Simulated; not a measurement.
# I6C2H2, HSE06: a self-consistent calculation at fixed positions

Program: an electronic-structure code (development build), plane waves with its own PAW datasets. The cell matches entry 5900001 of the Crystallography Open Database, at 1.015 times its volume per atom.

## Input

Lengths are in Å, energies in eV and positions fractional. Keys for the starting density, mixing and convergence are left out.

```yaml
crystal:
  lattice:
    - [3.432246, 5.94482, 0.0]
    - [-3.432246, 5.94482, 0.0]
    - [0.0, 0.0, 7.568026]
  atoms:
    - { symbol: I, position: [0.356, 0.688, 0.0] }
    - { symbol: I, position: [0.312, 0.044, 0.5] }
    - { symbol: I, position: [0.956, 0.356, 0.0] }
    - { symbol: I, position: [0.644, 0.312, 0.5] }
    - { symbol: I, position: [0.688, 0.956, 0.0] }
    - { symbol: I, position: [0.044, 0.644, 0.5] }
    - { symbol: C, position: [0.66667, 0.66666, 0.096] }
    - { symbol: C, position: [0.33334, 0.33333, 0.596] }
    - { symbol: H, position: [0.66667, 0.66666, 0.239] }
    - { symbol: H, position: [0.33334, 0.33333, 0.739] }
kpoints:
  mp_grid: { grid: [2, 2, 1], shift: [0, 0, 0] }
magnetization:
  spin_polarized: false
scf:
  occupations: { method: fermi_dirac, width: 0.0553 }
hamiltonian:
  pseudopotentials: { kind: paw }
  xc: hse06
basis:
  ecutwfc: 420
```

## Result

The hybrid ran on the mesh above. Its free energy and density were then corrected to a 3×3×3 mesh, by adding the change that a PBE run showed between the two meshes.

- Free energy: -45635.7273 eV per cell, -4563.5727 eV per atom (its zero depends on the PAW datasets)
- Valence electrons: 112
- k-points at the start of the run: 2
- Spin: not polarised

Electrons near each atom are the smooth valence density's integral over a sphere (radii in Å: I 1.40, C 1.06, H 0.66). The spheres may overlap, only waves up to 11 Å⁻¹ are summed, and the values aren't ionic charges.

| Atom | Electrons |
|---|---|
| I 1 | 15.09 |
| I 2 | 15.09 |
| I 3 | 15.09 |
| I 4 | 15.09 |
| I 5 | 15.09 |
| I 6 | 15.09 |
| C 7 | 3.85 |
| C 8 | 3.85 |
| H 9 | 0.88 |
| H 10 | 0.88 |

Long-wave Fourier components of the smooth valence density, as its integral over the cell times exp(-iG·r), in electrons:

| h k l | d, Å | Re | Im |
|---|---|---|---|
| 0 1 0 | 5.945 | -5.27 | 0.00 |
| 1 0 0 | 5.945 | -5.27 | 0.00 |
| 1 1 0 | 5.945 | -5.27 | 0.00 |
| 0 1 1 | 4.675 | 4.25 | 15.5 |
| 0 1 -1 | 4.675 | -4.25 | 15.5 |
| 1 0 1 | 4.675 | 4.25 | 15.5 |
| 1 0 -1 | 4.675 | -4.25 | 15.5 |
| 1 1 1 | 4.675 | -4.25 | -15.5 |
| 1 1 -1 | 4.675 | 4.25 | -15.5 |
| 0 0 2 | 3.784 | 71.9 | -5.65 |
| 1 -1 0 | 3.432 | -25.3 | 0.00 |
| 1 2 0 | 3.432 | -25.3 | 0.00 |
| 2 1 0 | 3.432 | -25.3 | 0.00 |
| 0 1 2 | 3.192 | -0.97 | 2.20 |

This state isn't known to be the ground state.
